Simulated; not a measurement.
# Ba4Nb8, PBE with spin-orbit coupling: a self-consistent calculation at fixed positions

Program: an electronic-structure code (development build), plane waves with its own PAW datasets. The cell is a known structure type with other elements put in, then strained and with its atoms displaced. It was generated, and needn't be a real material.

## Input

Lengths are in Å, energies in eV and positions fractional. Keys for the starting density, mixing and convergence are left out.

```yaml
crystal:
  lattice:
    - [6.56109, 0.043399, 0.011287]
    - [-3.24296, 5.70037, -0.009188]
    - [0.017936, -0.006504, 10.61583]
  atoms:
    - { symbol: Ba, position: [0.668708, 0.321626, 0.069868] }
    - { symbol: Ba, position: [0.319936, 0.672538, 0.557444] }
    - { symbol: Ba, position: [0.663493, 0.323414, 0.439352] }
    - { symbol: Ba, position: [0.328259, 0.664471, 0.946453] }
    - { symbol: Nb, position: [0.148165, 0.312675, 0.250279] }
    - { symbol: Nb, position: [0.825011, 0.136706, 0.749494] }
    - { symbol: Nb, position: [0.668262, 0.831408, 0.25415] }
    - { symbol: Nb, position: [0.834646, 0.691524, 0.738901] }
    - { symbol: Nb, position: [0.154807, 0.830099, 0.254258] }
    - { symbol: Nb, position: [0.328598, 0.161765, 0.748691] }
    - { symbol: Nb, position: [0.004301, 0.013168, 0.985963] }
    - { symbol: Nb, position: [0.998686, 0.989407, 0.500727] }
kpoints:
  mp_grid: { grid: [3, 3, 2], shift: [0.5, 0.5, 0.0] }
magnetization:
  noncollinear: true
  spin_orbit: true
scf:
  occupations: { method: fermi_dirac }
hamiltonian:
  pseudopotentials: { kind: paw_fr }
  xc: pbe
basis:
  ecutwfc: 420
```

## Result

- Free energy: -60230.0452 eV per cell, -5019.1704 eV per atom (its zero depends on the PAW datasets)
- Energy extrapolated to zero smearing: -60229.5981 eV per cell
- Valence electrons: 144
- k-points at the start of the run: 10
- Spin: spinor wavefunctions, with every site's spin moment under 0.01 μB

Electrons near each atom are the smooth valence density's integral over a sphere (radii in Å: Ba 1.40, Nb 1.40). The spheres may overlap, only waves up to 11 Å⁻¹ are summed, and the values aren't ionic charges.

| Atom | Electrons |
|---|---|
| Ba 1 | 7.37 |
| Ba 2 | 7.38 |
| Ba 3 | 7.38 |
| Ba 4 | 7.37 |
| Nb 5 | 10.98 |
| Nb 6 | 11.02 |
| Nb 7 | 10.98 |
| Nb 8 | 11.02 |
| Nb 9 | 10.99 |
| Nb 10 | 10.98 |
| Nb 11 | 10.98 |
| Nb 12 | 11.01 |

Long-wave Fourier components of the smooth valence density, as its integral over the cell times exp(-iG·r), in electrons:

| h k l | d, Å | Re | Im |
|---|---|---|---|
| 0 0 1 | 10.616 | -1.86 | 0.09 |
| 1 0 0 | 5.724 | 20.2 | 0.61 |
| 0 1 0 | 5.722 | 23.2 | 1.08 |
| 1 -1 0 | 5.660 | 19.6 | 0.99 |
| 0 0 2 | 5.308 | -21.8 | 0.43 |
| 1 0 1 | 5.043 | -8.38 | -1.17 |
| 0 1 -1 | 5.039 | -6.89 | -6.02 |
| 0 1 1 | 5.034 | 6.32 | 0.88 |
| 1 0 -1 | 5.034 | 7.43 | -0.54 |
| 1 -1 1 | 5.002 | 7.29 | 5.46 |
| 1 -1 -1 | 4.987 | -7.63 | -0.59 |
| 1 0 2 | 3.897 | 1.29 | -1.08 |
| 0 1 -2 | 3.894 | -2.28 | -3.09 |
| 0 1 2 | 3.889 | -1.87 | 1.51 |

A later search on this cell and these settings reached a state 1.5 meV per atom lower, so the state above isn't the ground state.
